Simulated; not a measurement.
# Cs2InAgCl6, PBE: a self-consistent calculation at fixed positions

Program: an electronic-structure code (development build), plane waves with its own PAW datasets. The cell is strained, with displaced atoms. It was generated, and needn't be a real material.

## Input

Lengths are in Å, energies in eV and positions fractional. Keys for the starting density, mixing and convergence are left out.

```yaml
crystal:
  lattice:
    - [-0.035171, 5.169204, 5.156075]
    - [5.207199, -0.065776, 5.18668]
    - [5.19528, 5.18789, -0.053857]
  atoms:
    - { symbol: Cs, position: [0.26946, 0.245043, 0.261095] }
    - { symbol: Cs, position: [0.759731, 0.76907, 0.764987] }
    - { symbol: In, position: [0.977933, 0.984974, 0.011553] }
    - { symbol: Ag, position: [0.418969, 0.479288, 0.542952] }
    - { symbol: Cl, position: [0.793276, 0.223816, 0.247363] }
    - { symbol: Cl, position: [0.277871, 0.707664, 0.285732] }
    - { symbol: Cl, position: [0.26888, 0.741975, 0.74717] }
    - { symbol: Cl, position: [0.748564, 0.238697, 0.803134] }
    - { symbol: Cl, position: [0.238401, 0.228552, 0.757329] }
    - { symbol: Cl, position: [0.746027, 0.728924, 0.259187] }
kpoints:
  mp_grid: { grid: [3, 3, 3], shift: [0.0, 0.5, 0.5] }
magnetization:
  spin_polarized: false
scf:
  occupations: { method: fermi_dirac }
  lower_state_search: "off"
hamiltonian:
  pseudopotentials: { kind: paw }
  xc: pbe
basis:
  ecutwfc: 420
```

## Result

- Free energy: -31019.1034 eV per cell, -3101.9103 eV per atom (its zero depends on the PAW datasets)
- Energy extrapolated to zero smearing: -31019.1029 eV per cell
- Valence electrons: 92
- k-points at the start of the run: 14
- Spin: not polarised

Electrons near each atom are the smooth valence density's integral over a sphere (radii in Å: Cs 1.40, In 1.40, Ag 1.40, Cl 1.28). The spheres may overlap, only waves up to 11 Å⁻¹ are summed, and the values aren't ionic charges.

| Atom | Electrons |
|---|---|
| Cs 1 | 6.69 |
| Cs 2 | 6.69 |
| In 3 | 11.40 |
| Ag 4 | 18.33 |
| Cl 5 | 6.22 |
| Cl 6 | 6.40 |
| Cl 7 | 6.23 |
| Cl 8 | 6.29 |
| Cl 9 | 6.34 |
| Cl 10 | 6.20 |

Long-wave Fourier components of the smooth valence density, as its integral over the cell times exp(-iG·r), in electrons:

| h k l | d, Å | Re | Im |
|---|---|---|---|
| 0 1 0 | 6.057 | -5.37 | -1.29 |
| 0 0 1 | 6.039 | -4.70 | 3.45 |
| 1 0 0 | 6.010 | -4.26 | -6.79 |
| 1 1 1 | 5.956 | -4.89 | -4.32 |
| 0 1 1 | 5.219 | 25.8 | -2.25 |
| 1 0 1 | 5.211 | 26.2 | 8.62 |
| 1 1 0 | 5.198 | 22.6 | 11.7 |
| 0 1 -1 | 3.710 | 22.2 | 2.55 |
| 1 -1 0 | 3.704 | 22.2 | 9.47 |
| 1 0 -1 | 3.691 | 18.0 | 14.5 |
| 1 2 1 | 3.674 | 20.1 | 3.98 |
| 1 1 2 | 3.671 | 22.8 | 4.98 |
| 2 1 1 | 3.650 | 16.4 | 9.54 |
| 1 -1 1 | 3.163 | -4.18 | -2.33 |

This state isn't known to be the ground state.
